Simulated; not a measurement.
# Ru3Zr3B3, PBE: a self-consistent calculation at fixed positions

Program: an electronic-structure code (development build), plane waves with its own PAW datasets. The cell is a known structure type with other elements put in, then strained and with its atoms displaced. It was generated, and needn't be a real material.

## Input

Lengths are in Å, energies in eV and positions fractional. Keys for the starting density, mixing and convergence are left out.

```yaml
crystal:
  lattice:
    - [3.016565, 5.197963, -0.132683]
    - [-3.069727, 5.228656, -0.092696]
    - [-0.021966, -0.071482, 3.297802]
  atoms:
    - { symbol: Ru, position: [0.254329, 0.741846, 0.009293] }
    - { symbol: Ru, position: [0.750604, 0.010605, 0.047851] }
    - { symbol: Ru, position: [0.995029, 0.250239, 0.032362] }
    - { symbol: Zr, position: [0.576088, 0.416057, 0.498171] }
    - { symbol: Zr, position: [0.410348, 0.013966, 0.482197] }
    - { symbol: Zr, position: [0.036077, 0.585189, 0.531213] }
    - { symbol: B, position: [0.01271, 0.99409, 0.499289] }
    - { symbol: B, position: [0.312954, 0.345001, 0.013648] }
    - { symbol: B, position: [0.665381, 0.671805, 0.002225] }
kpoints:
  mp_grid: { grid: [4, 4, 6], shift: [0.0, 0.0, 0.0] }
magnetization:
  spin_polarized: false
scf:
  occupations: { method: fermi_dirac }
  lower_state_search: "off"
hamiltonian:
  pseudopotentials: { kind: paw }
  xc: pbe
basis:
  ecutwfc: 420
```

## Result

- Free energy: -30657.6995 eV per cell, -3406.4111 eV per atom (its zero depends on the PAW datasets)
- Energy extrapolated to zero smearing: -30657.6274 eV per cell
- Valence electrons: 93
- k-points at the start of the run: 52
- Spin: not polarised

Electrons near each atom are the smooth valence density's integral over a sphere (radii in Å: Ru 1.40, Zr 1.40, B 1.15). The spheres may overlap, only waves up to 11 Å⁻¹ are summed, and the values aren't ionic charges.

| Atom | Electrons |
|---|---|
| Ru 1 | 16.00 |
| Ru 2 | 15.85 |
| Ru 3 | 15.81 |
| Zr 4 | 10.71 |
| Zr 5 | 10.65 |
| Zr 6 | 10.77 |
| B 7 | 3.29 |
| B 8 | 3.28 |
| B 9 | 2.97 |

Long-wave Fourier components of the smooth valence density, as its integral over the cell times exp(-iG·r), in electrons:

| h k l | d, Å | Re | Im |
|---|---|---|---|
| 0 1 0 | 5.279 | 5.74 | -1.48 |
| 1 0 0 | 5.231 | 6.21 | -2.71 |
| 1 1 0 | 5.209 | 8.79 | 2.81 |
| 0 0 1 | 3.295 | 12.6 | -5.60 |
| 1 -1 0 | 3.043 | -13.7 | 9.87 |
| 1 2 0 | 3.030 | -13.9 | 7.58 |
| 2 1 0 | 3.003 | -10.5 | -5.88 |
| 1 1 -1 | 2.841 | 10.8 | -0.48 |
| 1 0 -1 | 2.831 | 8.49 | 1.67 |
| 0 1 -1 | 2.808 | 11.8 | 4.24 |
| 0 1 1 | 2.783 | 7.26 | -4.00 |
| 1 0 1 | 2.747 | 12.4 | 1.29 |
| 1 1 1 | 2.732 | 10.3 | -2.40 |
| 0 2 0 | 2.640 | 1.43 | -2.69 |

This state isn't known to be the ground state.
